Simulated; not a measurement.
# Cs2FeF6Na, PBE: a self-consistent calculation at fixed positions

Program: an electronic-structure code (development build), plane waves with its own PAW datasets. The cell is a slab in vacuum. It was generated, and needn't be a real material.

## Input

Lengths are in Å, energies in eV and positions fractional. Keys for the starting density, mixing and convergence are left out.

```yaml
crystal:
  lattice:
    - [6.209822, 0.0, 0.0]
    - [0.480286, -6.164707, 0.0]
    - [0.0, 0.0, 15.326261]
  atoms:
    - { symbol: Cs, position: [0.62338, 0.123547, 0.084639] }
    - { symbol: Cs, position: [0.089289, 0.638165, 0.085272] }
    - { symbol: Fe, position: [0.617497, 0.668399, 0.229533] }
    - { symbol: F, position: [0.841327, 0.425501, 0.227179] }
    - { symbol: F, position: [0.138608, 0.109328, 0.065961] }
    - { symbol: F, position: [0.403693, 0.846637, 0.225312] }
    - { symbol: F, position: [0.616992, 0.623644, 0.095738] }
    - { symbol: F, position: [0.837742, 0.878834, 0.233277] }
    - { symbol: F, position: [0.400386, 0.418147, 0.216854] }
    - { symbol: Na, position: [0.112681, 0.155138, 0.225682] }
kpoints:
  mp_grid: { grid: [3, 3, 1], shift: [0.5, 0.0, 0.0] }
magnetization:
  spin_polarized: false
scf:
  occupations: { method: fermi_dirac }
  lower_state_search: "off"
hamiltonian:
  pseudopotentials: { kind: paw }
  xc: pbe
basis:
  ecutwfc: 420
```

## Result

- Free energy: -22163.6886 eV per cell, -2216.3689 eV per atom (its zero depends on the PAW datasets)
- Energy extrapolated to zero smearing: -22163.5358 eV per cell
- Valence electrons: 85
- k-points at the start of the run: 5
- Spin: not polarised

Electrons near each atom are the smooth valence density's integral over a sphere (radii in Å: Cs 1.40, Fe 1.40, F 0.96, Na 1.40). The spheres may overlap, only waves up to 11 Å⁻¹ are summed, and the values aren't ionic charges.

| Atom | Electrons |
|---|---|
| Cs 1 | 6.69 |
| Cs 2 | 6.70 |
| Fe 3 | 16.35 |
| F 4 | 6.67 |
| F 5 | 6.65 |
| F 6 | 6.77 |
| F 7 | 6.62 |
| F 8 | 6.65 |
| F 9 | 6.63 |
| Na 10 | 8.20 |

Long-wave Fourier components of the smooth valence density, as the integral over the cell of the density times exp(-iG·r), in electrons:

| h k l | d, Å | Re | Im |
|---|---|---|---|
| 0 0 1 | 15.326 | 34.5 | -67.3 |
| 0 0 2 | 7.663 | -34.1 | -39.1 |
| 1 0 0 | 6.191 | -7.88 | 8.38 |
| 0 1 0 | 6.165 | -4.77 | 10.3 |
| 1 0 1 | 5.740 | 8.11 | 8.81 |
| 1 0 -1 | 5.740 | -9.77 | -8.33 |
| 0 1 1 | 5.719 | 10.7 | 6.96 |
| 0 1 -1 | 5.719 | -10.4 | -4.94 |
| 0 0 3 | 5.109 | -19.9 | 18.4 |
| 1 0 2 | 4.816 | 10.8 | -5.58 |
| 1 0 -2 | 4.816 | 6.76 | -12.7 |
| 0 1 2 | 4.803 | 10.1 | -7.57 |
| 0 1 -2 | 4.803 | 4.03 | -12.5 |
| 1 1 0 | 4.549 | -3.53 | -23.2 |

This state isn't known to be the ground state. Spin polarisation was switched off, and a magnetic state may lie much lower.
